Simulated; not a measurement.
# Sc2Te2, PBE with spin-orbit coupling: a self-consistent calculation at fixed positions

Program: an electronic-structure code (development build), plane waves with its own PAW datasets. The cell is a known structure type with other elements put in, at an estimated volume, with no exact symmetry. It was generated, and needn't be a real material.

## Input

Lengths are in Å, energies in eV and positions fractional. Keys for the starting density, mixing and convergence are left out.

```yaml
crystal:
  lattice:
    - [4.10547382, 0.07076359, 0.01347549]
    - [-1.99145456, 3.56133636, -0.09620512]
    - [0.02201789, -0.16879668, 6.78618607]
  atoms:
    - { symbol: Sc, position: [0.079111, 0.077965, 0.011826] }
    - { symbol: Sc, position: [0.009055, 0.038783, 0.522487] }
    - { symbol: Te, position: [0.293928, 0.683201, 0.278021] }
    - { symbol: Te, position: [0.611743, 0.292868, 0.73184] }
kpoints:
  mp_grid: { grid: [5, 5, 3], shift: [0.0, 0.5, 0.0] }
magnetization:
  noncollinear: true
  spin_orbit: true
scf:
  occupations: { method: fermi_dirac }
hamiltonian:
  pseudopotentials: { kind: paw_fr }
  xc: pbe
basis:
  ecutwfc: 420
```

## Result

- Free energy: -18240.6868 eV per cell, -4560.1717 eV per atom (its zero depends on the PAW datasets)
- Energy extrapolated to zero smearing: -18240.6357 eV per cell
- Valence electrons: 54
- k-points at the start of the run: 38
- Spin: spinor wavefunctions, with every site's spin moment under 0.01 μB

Electrons near each atom are the smooth valence density's integral over a sphere (radii in Å: Sc 1.40, Te 1.40). The spheres may overlap, only waves up to 11 Å⁻¹ are summed, and the values aren't ionic charges.

| Atom | Electrons |
|---|---|
| Sc 1 | 9.56 |
| Sc 2 | 9.78 |
| Te 3 | 14.32 |
| Te 4 | 14.38 |

Long-wave Fourier components of the smooth valence density, as its integral over the cell times exp(-iG·r), in electrons:

| h k l | d, Å | Re | Im |
|---|---|---|---|
| 0 0 1 | 6.780 | -4.06 | 0.77 |
| 1 0 0 | 3.617 | 2.45 | -7.42 |
| 0 1 0 | 3.592 | 6.20 | -5.80 |
| 1 -1 0 | 3.511 | 1.53 | -1.59 |
| 0 0 2 | 3.390 | -6.49 | -1.75 |
| 0 1 -1 | 3.241 | -18.2 | -3.96 |
| 1 0 -1 | 3.216 | 16.6 | 2.51 |
| 1 0 1 | 3.168 | -15.3 | -6.19 |
| 1 -1 1 | 3.158 | 16.8 | 2.42 |
| 0 1 1 | 3.110 | 18.4 | -0.16 |
| 1 -1 -1 | 3.079 | -12.7 | -5.03 |
| 0 1 -2 | 2.529 | 19.8 | -0.33 |
| 1 0 -2 | 2.496 | 14.2 | 0.93 |
| 1 -1 2 | 2.478 | 15.9 | -0.44 |

This state isn't known to be the ground state.
